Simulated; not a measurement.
# F6Ba2Ni2, a composed functional: a self-consistent calculation at fixed positions

Program: an electronic-structure code (development build), plane waves with its own PAW datasets. The cell is a known structure type with other elements put in, at an estimated volume. It was generated, and needn't be a real material.

## Input

Lengths are in Å, energies in eV and positions fractional. Keys for the starting density, mixing and convergence are left out.

```yaml
crystal:
  lattice:
    - [2.94124382, 5.0943811, 0.0]
    - [-2.94124382, 5.0943811, 0.0]
    - [0.0, 0.0, 5.07219737]
  atoms:
    - { symbol: F, position: [0.83333, 0.83333, 0.25] }
    - { symbol: F, position: [0.16667, 0.66666, 0.75] }
    - { symbol: F, position: [0.33334, 0.83333, 0.25] }
    - { symbol: F, position: [0.16667, 0.16667, 0.75] }
    - { symbol: F, position: [0.83333, 0.33334, 0.25] }
    - { symbol: F, position: [0.66666, 0.16667, 0.75] }
    - { symbol: Ba, position: [0.3333, 0.3334, 0.25] }
    - { symbol: Ba, position: [0.6666, 0.6667, 0.75] }
    - { symbol: Ni, position: [0.0, 0.0, 0.0] }
    - { symbol: Ni, position: [0.0, 0.0, 0.5] }
kpoints:
  mp_grid: { grid: [4, 4, 4], shift: [0.0, 0.0, 0.5] }
magnetization:
  spin_polarized: false
scf:
  occupations: { method: gaussian, width: 0.042 }
  lower_state_search: "off"
hamiltonian:
  pseudopotentials: { kind: paw }
  xc: { exchange: slater, correlation: pbe }
basis:
  ecutwfc: 420
```

## Result

- Free energy: -27628.7254 eV per cell, -2762.8725 eV per atom (its zero depends on the PAW datasets)
- Energy extrapolated to zero smearing: -27628.7019 eV per cell
- Valence electrons: 98
- k-points at the start of the run: 14
- Spin: not polarised

Electrons near each atom are the smooth valence density's integral over a sphere (radii in Å: F 0.96, Ba 1.40, Ni 1.38). The spheres may overlap, only waves up to 11 Å⁻¹ are summed, and the values aren't ionic charges.

| Atom | Electrons |
|---|---|
| F 1 | 6.63 |
| F 2 | 6.63 |
| F 3 | 6.63 |
| F 4 | 6.63 |
| F 5 | 6.63 |
| F 6 | 6.63 |
| Ba 7 | 7.26 |
| Ba 8 | 7.26 |
| Ni 9 | 17.69 |
| Ni 10 | 17.69 |

Long-wave Fourier components of the smooth valence density, as its integral over the cell times exp(-iG·r), in electrons:

| h k l | d, Å | Re | Im |
|---|---|---|---|
| 0 1 0 | 5.094 | 32.3 | 0.00 |
| 1 0 0 | 5.094 | 32.3 | 0.00 |
| 1 1 0 | 5.094 | 32.3 | 0.00 |
| 0 1 1 | 3.594 | 2.47 | 0.00 |
| 0 1 -1 | 3.594 | -2.47 | 0.00 |
| 1 0 1 | 3.594 | 2.47 | 0.00 |
| 1 0 -1 | 3.594 | -2.47 | 0.00 |
| 1 1 1 | 3.594 | -2.47 | 0.00 |
| 1 1 -1 | 3.594 | 2.47 | 0.00 |
| 1 -1 0 | 2.941 | 22.8 | 0.00 |
| 1 2 0 | 2.941 | 22.8 | 0.00 |
| 2 1 0 | 2.941 | 22.8 | 0.00 |
| 0 2 0 | 2.547 | 7.86 | 0.00 |
| 2 0 0 | 2.547 | 7.86 | 0.00 |

This state isn't known to be the ground state.
